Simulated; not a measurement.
# O2Se4Fe, r2SCAN: a self-consistent calculation at fixed positions

Program: an electronic-structure code (development build), plane waves with its own PAW datasets. The cell is a known structure type with other elements put in, at an estimated volume. It was generated, and needn't be a real material.

## Input

Lengths are in Å, energies in eV and positions fractional. Keys for the starting density, mixing and convergence are left out.

```yaml
crystal:
  lattice:
    - [0.0, 4.908938, 0.0]
    - [4.908938, 0.0, 0.0]
    - [2.454469, 2.454469, -4.748468]
  atoms:
    - { symbol: O, position: [0.75, 0.25, 0.5] }
    - { symbol: Se, position: [0.3738, 0.4384, 0.7104] }
    - { symbol: Se, position: [0.5616, 0.0842, 0.2896] }
    - { symbol: Se, position: [0.9158, 0.8512, 0.7104] }
    - { symbol: Se, position: [0.1488, 0.6262, 0.2896] }
    - { symbol: O, position: [0.5, 0.5, 0.0] }
    - { symbol: Fe, position: [0.0, 0.0, 0.0] }
kpoints:
  mp_grid: { grid: [4, 4, 4], shift: [0.0, 0.0, 0.0] }
magnetization:
  spin_polarized: false
scf:
  occupations: { method: tetrahedron }
  lower_state_search: "off"
hamiltonian:
  pseudopotentials: { kind: paw }
  xc: r2scan
basis:
  ecutwfc: 500
```

## Result

- Free energy: -27526.8192 eV per cell, -3932.4027 eV per atom (its zero depends on the PAW datasets)
- Valence electrons: 92
- k-points at the start of the run: 14
- Spin: not polarised

Electrons near each atom are the smooth valence density's integral over a sphere (radii in Å: O 0.95, Se 1.40, Fe 1.40). The spheres may overlap, only waves up to 11 Å⁻¹ are summed, and the values aren't ionic charges.

| Atom | Electrons |
|---|---|
| O 1 | 5.52 |
| Se 2 | 14.93 |
| Se 3 | 14.93 |
| Se 4 | 14.93 |
| Se 5 | 14.93 |
| O 6 | 5.53 |
| Fe 7 | 16.04 |

Long-wave Fourier components of the smooth valence density, as its integral over the cell times exp(-iG·r), in electrons:

| h k l | d, Å | Re | Im |
|---|---|---|---|
| 0 0 1 | 4.748 | 0.67 | 0.00 |
| 0 1 0 | 4.361 | 6.18 | 3.10 |
| 0 1 1 | 4.361 | 6.18 | -3.10 |
| 1 0 0 | 4.361 | 6.18 | -3.10 |
| 1 0 1 | 4.361 | 6.18 | 3.10 |
| 1 1 1 | 3.471 | 10.6 | 0.00 |
| 1 -1 0 | 3.471 | 10.6 | 0.00 |
| 1 1 0 | 2.802 | 19.6 | 38.1 |
| 1 1 2 | 2.802 | 19.6 | -38.1 |
| 1 -1 1 | 2.802 | 19.6 | 38.1 |
| 1 -1 -1 | 2.802 | 19.6 | -38.1 |
| 0 1 2 | 2.660 | 9.14 | -7.18 |
| 0 1 -1 | 2.660 | 9.14 | 7.18 |
| 1 0 2 | 2.660 | 9.14 | 7.18 |

This state isn't known to be the ground state.
